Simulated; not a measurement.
# SnAuMgZnBr2, r2SCAN: a self-consistent calculation at fixed positions

Program: an electronic-structure code (development build), plane waves with its own PAW datasets. The cell is a stack of two films. It was generated, and needn't be a real material.

## Input

Lengths are in Å, energies in eV and positions fractional. Keys for the starting density, mixing and convergence are left out.

```yaml
crystal:
  lattice:
    - [4.156504, -0.134683, 0.050616]
    - [-1.961613, -3.665384, 0.056733]
    - [0.121363, -0.227141, 10.273172]
  atoms:
    - { symbol: Sn, position: [0.835764, 0.964108, 0.10883] }
    - { symbol: Au, position: [0.4829, 0.287024, 0.209315] }
    - { symbol: Mg, position: [0.157967, 0.629918, 0.317025] }
    - { symbol: Zn, position: [0.696377, 0.396021, 0.533482] }
    - { symbol: Br, position: [0.686739, 0.368079, 0.930526] }
    - { symbol: Br, position: [0.026459, 0.048633, 0.661979] }
kpoints:
  mp_grid: { grid: [5, 5, 2], shift: [0.0, 0.5, 0.0] }
magnetization:
  spin_polarized: false
scf:
  occupations: { method: fermi_dirac }
  lower_state_search: "off"
hamiltonian:
  pseudopotentials: { kind: paw }
  xc: r2scan
basis:
  ecutwfc: 500
```

## Result

- Free energy: -30041.1689 eV per cell, -5006.8615 eV per atom (its zero depends on the PAW datasets)
- Energy extrapolated to zero smearing: -30041.1372 eV per cell
- Valence electrons: 69
- k-points at the start of the run: 26
- Spin: not polarised

Electrons near each atom are the smooth valence density's integral over a sphere (radii in Å: Sn 1.40, Au 1.40, Mg 1.40, Zn 1.40, Br 1.40). The spheres may overlap, only waves up to 11 Å⁻¹ are summed, and the values aren't ionic charges.

| Atom | Electrons |
|---|---|
| Sn 1 | 12.30 |
| Au 2 | 18.14 |
| Mg 3 | 8.97 |
| Zn 4 | 10.90 |
| Br 5 | 6.07 |
| Br 6 | 6.03 |

Long-wave Fourier components of the smooth valence density, as its integral over the cell times exp(-iG·r), in electrons:

| h k l | d, Å | Re | Im |
|---|---|---|---|
| 0 0 1 | 10.264 | 2.11 | -23.9 |
| 0 0 2 | 5.132 | -6.99 | -17.2 |
| 1 0 0 | 3.726 | -5.23 | 12.0 |
| 0 1 0 | 3.724 | -5.52 | -15.5 |
| 0 1 1 | 3.550 | 8.22 | 2.16 |
| 1 0 1 | 3.549 | -6.51 | 11.2 |
| 1 -1 0 | 3.532 | 2.62 | -16.2 |
| 1 0 -1 | 3.457 | 3.11 | -4.76 |
| 0 1 -1 | 3.454 | 14.1 | -2.78 |
| 0 0 3 | 3.421 | -9.07 | 12.7 |
| 1 -1 -1 | 3.341 | 12.2 | 6.25 |
| 1 -1 1 | 3.338 | 4.48 | 6.91 |
| 0 1 2 | 3.078 | -10.4 | -10.4 |
| 1 0 2 | 3.076 | 15.5 | 18.1 |

This state isn't known to be the ground state.
